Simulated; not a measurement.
# Ti4C2S2, PBE: a self-consistent calculation at fixed positions

Program: an electronic-structure code (development build), plane waves with its own PAW datasets. The cell is strained, with displaced atoms. It was generated, and needn't be a real material.

## Input

Lengths are in Å, energies in eV and positions fractional. Keys for the starting density, mixing and convergence are left out.

```yaml
crystal:
  lattice:
    - [1.60567, 2.806837, -0.004925]
    - [-1.608003, 2.808185, -0.011925]
    - [0.024422, -0.033944, 11.219532]
  atoms:
    - { symbol: Ti, position: [0.33325, 0.336195, 0.102155] }
    - { symbol: Ti, position: [0.670845, 0.646457, 0.598103] }
    - { symbol: Ti, position: [0.365814, 0.320619, 0.4003] }
    - { symbol: Ti, position: [0.647899, 0.66401, 0.892542] }
    - { symbol: C, position: [0.990672, 0.019457, 0.99662] }
    - { symbol: C, position: [0.010976, 0.001426, 0.501595] }
    - { symbol: S, position: [0.674831, 0.673937, 0.249373] }
    - { symbol: S, position: [0.354833, 0.324396, 0.750211] }
kpoints:
  mp_grid: { grid: [6, 6, 2], shift: [0.0, 0.0, 0.5] }
magnetization:
  spin_polarized: false
scf:
  occupations: { method: fermi_dirac }
  lower_state_search: "off"
hamiltonian:
  pseudopotentials: { kind: paw }
  xc: pbe
total_charge: -1
basis:
  ecutwfc: 420
```

## Result

- Free energy: -12300.2504 eV per cell, -1537.5313 eV per atom (its zero depends on the PAW datasets)
- Energy extrapolated to zero smearing: -12300.1896 eV per cell
- Valence electrons: 69
- k-points at the start of the run: 36
- Spin: not polarised

Electrons near each atom are the smooth valence density's integral over a sphere (radii in Å: Ti 1.40, C 1.06, S 1.32). The spheres may overlap, only waves up to 11 Å⁻¹ are summed, and the values aren't ionic charges.

| Atom | Electrons |
|---|---|
| Ti 1 | 11.36 |
| Ti 2 | 11.47 |
| Ti 3 | 11.42 |
| Ti 4 | 11.44 |
| C 5 | 3.89 |
| C 6 | 3.96 |
| S 7 | 5.72 |
| S 8 | 5.74 |

Long-wave Fourier components of the smooth valence density, as its integral over the cell times exp(-iG·r), in electrons:

| h k l | d, Å | Re | Im |
|---|---|---|---|
| 0 0 1 | 11.219 | -0.48 | 0.33 |
| 0 0 2 | 5.610 | 9.28 | 0.30 |
| 0 0 3 | 3.740 | -1.87 | 0.02 |
| 1 1 0 | 2.808 | -9.37 | -0.40 |
| 0 0 4 | 2.805 | -13.8 | -0.91 |
| 0 1 0 | 2.790 | -11.9 | -1.04 |
| 1 0 0 | 2.788 | -13.5 | 0.68 |
| 1 1 -1 | 2.727 | -11.1 | -0.85 |
| 1 1 1 | 2.720 | 10.6 | 0.57 |
| 0 1 -1 | 2.712 | 9.95 | 0.88 |
| 1 0 1 | 2.706 | -9.11 | -0.96 |
| 1 0 -1 | 2.705 | 9.92 | -0.91 |
| 0 1 1 | 2.703 | -9.62 | -0.47 |
| 1 1 -2 | 2.517 | 2.70 | -1.02 |

This state isn't known to be the ground state.
